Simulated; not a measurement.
# CoLaO3, a composed functional +U: a self-consistent calculation at fixed positions

Program: an electronic-structure code (development build), plane waves with its own PAW datasets. The cell is a known structure type with other elements put in, at an estimated volume. It was generated, and needn't be a real material.

## Input

Lengths are in Å, energies in eV and positions fractional. Keys for the starting density, mixing and convergence are left out.

```yaml
crystal:
  lattice:
    - [3.767536, 0.0, 0.0]
    - [0.0, 3.767536, 0.0]
    - [0.0, 0.0, 3.767536]
  atoms:
    - { symbol: Co, position: [0.5, 0.5, 0.5] }
    - { symbol: La, position: [0.0, 0.0, 0.0] }
    - { symbol: O, position: [0.5, 0.5, 0.0] }
    - { symbol: O, position: [0.0, 0.5, 0.5] }
    - { symbol: O, position: [0.5, 0.0, 0.5] }
kpoints:
  mp_grid: { grid: [5, 5, 5], shift: [0.5, 0.5, 0.5] }
magnetization:
  spin_polarized: false
scf:
  occupations: { method: fermi_dirac }
  lower_state_search: "off"
hamiltonian:
  pseudopotentials: { kind: paw }
  xc:
    exchange: { pbe: { weight: 1.0, kappa: 1.176, mu: 0.2248 } }
    correlation: pbe
  hubbard:
    projectors: all-electron-ortho-atomic
    sites: [{ species: Co, l: d, u: 3.5, j: 0.65 }]
basis:
  ecutwfc: 420
```

## Result

- Free energy: -13101.7933 eV per cell, -2620.3587 eV per atom (its zero depends on the PAW datasets)
- Energy extrapolated to zero smearing: -13101.7922 eV per cell
- Valence electrons: 46
- k-points at the start of the run: 10
- Spin: not polarised

Electrons near each atom are the smooth valence density's integral over a sphere (radii in Å: Co 1.39, La 1.40, O 0.95). The spheres may overlap, only waves up to 11 Å⁻¹ are summed, and the values aren't ionic charges.

| Atom | Electrons |
|---|---|
| Co 1 | 18.17 |
| La 2 | 8.19 |
| O 3 | 5.74 |
| O 4 | 5.74 |
| O 5 | 5.74 |

Eigenvalues of the Hubbard occupation matrices (for one spin):

- Co 1 3d: 0.34 0.34 0.99 0.99 0.99

Long-wave Fourier components of the smooth valence density, as its integral over the cell times exp(-iG·r), in electrons:

| h k l | d, Å | Re | Im |
|---|---|---|---|
| 0 0 1 | 3.768 | -13.2 | 0.00 |
| 0 1 0 | 3.768 | -13.2 | 0.00 |
| 1 0 0 | 3.768 | -13.2 | 0.00 |
| 0 1 1 | 2.664 | 10.7 | 0.00 |
| 0 1 -1 | 2.664 | 10.7 | 0.00 |
| 1 0 1 | 2.664 | 10.7 | 0.00 |
| 1 0 -1 | 2.664 | 10.7 | 0.00 |
| 1 1 0 | 2.664 | 10.7 | 0.00 |
| 1 -1 0 | 2.664 | 10.7 | 0.00 |
| 1 1 1 | 2.175 | 1.86 | 0.00 |
| 1 1 -1 | 2.175 | 1.86 | 0.00 |
| 1 -1 1 | 2.175 | 1.86 | 0.00 |
| 1 -1 -1 | 2.175 | 1.86 | 0.00 |
| 0 0 2 | 1.884 | 18.4 | 0.00 |

This state isn't known to be the ground state.
